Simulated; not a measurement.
# FeCl4, HSE06: a self-consistent calculation at fixed positions

Program: an electronic-structure code (development build), plane waves with its own PAW datasets. The system is an isolated atom, molecule or cluster in a periodic box.

## Input

Lengths are in Å, energies in eV and positions fractional. Keys for the starting density, mixing and convergence are left out.

```yaml
crystal:
  lattice:
    - [12.839318, 0.0, 0.0]
    - [0.0, 12.839318, 0.0]
    - [0.0, 0.0, 12.839318]
  atoms:
    - { symbol: Fe, position: [0.5, 0.5, 0.5], spin: 4 }
    - { symbol: Cl, position: [0.595678683, 0.595678683, 0.595678683] }
    - { symbol: Cl, position: [0.595678683, 0.404321317, 0.404321317] }
    - { symbol: Cl, position: [0.404321317, 0.595678683, 0.404321317] }
    - { symbol: Cl, position: [0.404321317, 0.404321317, 0.595678683] }
kpoints:
  mp_grid: { grid: [1, 1, 1], shift: [0, 0, 0] }
magnetization:
  spin_polarized: true
scf:
  occupations: { method: fermi_dirac, width: 0.0123 }
hamiltonian:
  pseudopotentials: { kind: paw }
  xc: hse06
basis:
  ecutwfc: 420
```

## Result

- Free energy: -8802.4209 eV per cell, -1760.4842 eV per atom (its zero depends on the PAW datasets)
- Energy extrapolated to zero smearing: -8802.4209 eV per cell
- Valence electrons: 44
- k-points at the start of the run: 1
- Spin: collinear
- Total spin moment of the cell: about 4.0 μB

Electrons near each atom are the smooth valence density's integral over a sphere (radii in Å: Fe 1.40, Cl 1.28). The spheres may overlap, only waves up to 11 Å⁻¹ are summed, and the values aren't ionic charges. The spin moments are the program's own, from other spheres that don't overlap.

| Atom | Electrons | Spin moment, μB |
|---|---|---|
| Fe 1 | 15.88 | 3.49 |
| Cl 2 | 6.19 | 0.05 |
| Cl 3 | 6.19 | 0.05 |
| Cl 4 | 6.19 | 0.05 |
| Cl 5 | 6.19 | 0.05 |

Long-wave Fourier components of the smooth valence density, as its integral over the cell times exp(-iG·r), in electrons:

| h k l | d, Å | Re | Im |
|---|---|---|---|
| 0 0 1 | 12.839 | -37.8 | 0.00 |
| 0 1 0 | 12.839 | -37.8 | 0.00 |
| 1 0 0 | 12.839 | -37.8 | 0.00 |
| 0 1 1 | 9.079 | 32.8 | 0.00 |
| 0 1 -1 | 9.079 | 32.8 | 0.00 |
| 1 0 1 | 9.079 | 32.8 | 0.00 |
| 1 0 -1 | 9.079 | 32.8 | 0.00 |
| 1 1 0 | 9.079 | 32.8 | 0.00 |
| 1 -1 0 | 9.079 | 32.8 | 0.00 |
| 1 1 1 | 7.413 | -28.7 | -4.48 |
| 1 1 -1 | 7.413 | -28.7 | 4.48 |
| 1 -1 1 | 7.413 | -28.7 | 4.48 |
| 1 -1 -1 | 7.413 | -28.7 | -4.48 |
| 0 0 2 | 6.420 | 23.1 | 0.00 |

This state isn't known to be the ground state.
